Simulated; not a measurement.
# N2Li2Na4Zn3Te3, PBE: a self-consistent calculation at fixed positions

Program: an electronic-structure code (development build), plane waves with its own PAW datasets. The cell is a stack of two films. It was generated, and needn't be a real material.

## Input

Lengths are in Å, energies in eV and positions fractional. Keys for the starting density, mixing and convergence are left out.

```yaml
crystal:
  lattice:
    - [4.050268, 0.014542, 0.014209]
    - [-0.014542, -4.03091, 0.002699]
    - [0.054358, -0.010324, 15.537911]
  atoms:
    - { symbol: "N", position: [0.321662, 0.124044, 0.166715] }
    - { symbol: "N", position: [0.811302, 0.618451, 0.340866] }
    - { symbol: Li, position: [0.323985, 0.628333, 0.253486] }
    - { symbol: Li, position: [0.810917, 0.125525, 0.25539] }
    - { symbol: Na, position: [0.820074, 0.628933, 0.170463] }
    - { symbol: Na, position: [0.318124, 0.126272, 0.335561] }
    - { symbol: Na, position: [0.814725, 0.128769, 0.052926] }
    - { symbol: Na, position: [0.327869, 0.639178, 0.055591] }
    - { symbol: Zn, position: [0.923548, 0.297058, 0.50727] }
    - { symbol: Zn, position: [0.418016, 0.799555, 0.697286] }
    - { symbol: Zn, position: [0.935133, 0.310339, 0.888086] }
    - { symbol: Te, position: [0.427977, 0.816162, 0.508196] }
    - { symbol: Te, position: [0.920462, 0.300112, 0.695807] }
    - { symbol: Te, position: [0.428074, 0.807009, 0.888943] }
kpoints:
  mp_grid: { grid: [5, 5, 2], shift: [0.0, 0.5, 0.5] }
magnetization:
  spin_polarized: false
scf:
  occupations: { method: fermi_dirac }
  lower_state_search: "off"
hamiltonian:
  pseudopotentials: { kind: paw }
  xc: pbe
basis:
  ecutwfc: 420
```

## Result

- Free energy: -38017.1788 eV per cell, -2715.5128 eV per atom (its zero depends on the PAW datasets)
- Energy extrapolated to zero smearing: -38017.1027 eV per cell
- Valence electrons: 136
- k-points at the start of the run: 25
- Spin: not polarised

Electrons near each atom are the smooth valence density's integral over a sphere (radii in Å: N 1.02, Li 1.40, Na 1.40, Zn 1.40, Te 1.40). The spheres may overlap, only waves up to 11 Å⁻¹ are summed, and the values aren't ionic charges.

| Atom | Electrons |
|---|---|
| N 1 | 4.53 |
| N 2 | 4.43 |
| Li 3 | 2.84 |
| Li 4 | 2.84 |
| Na 5 | 8.47 |
| Na 6 | 8.39 |
| Na 7 | 8.43 |
| Na 8 | 8.49 |
| Zn 9 | 11.00 |
| Zn 10 | 11.04 |
| Zn 11 | 11.12 |
| Te 12 | 14.05 |
| Te 13 | 14.08 |
| Te 14 | 14.13 |

Long-wave Fourier components of the smooth valence density, as its integral over the cell times exp(-iG·r), in electrons:

| h k l | d, Å | Re | Im |
|---|---|---|---|
| 0 0 1 | 15.538 | 0.49 | 9.31 |
| 0 0 2 | 7.769 | 4.51 | -2.87 |
| 0 0 3 | 5.179 | -6.63 | 2.28 |
| 1 0 0 | 4.050 | -2.67 | -0.79 |
| 0 1 0 | 4.031 | 2.22 | 1.71 |
| 1 0 1 | 3.926 | 0.86 | 3.25 |
| 1 0 -1 | 3.913 | 0.56 | 1.03 |
| 0 1 1 | 3.903 | -2.15 | 2.96 |
| 0 1 -1 | 3.900 | -3.32 | 3.50 |
| 0 0 4 | 3.884 | 0.80 | 9.69 |
| 1 0 2 | 3.602 | 2.76 | -4.99 |
| 1 0 -2 | 3.581 | -9.08 | 2.74 |
| 0 1 2 | 3.580 | 4.43 | 6.38 |
| 0 1 -2 | 3.576 | 0.83 | -1.27 |

This state isn't known to be the ground state.
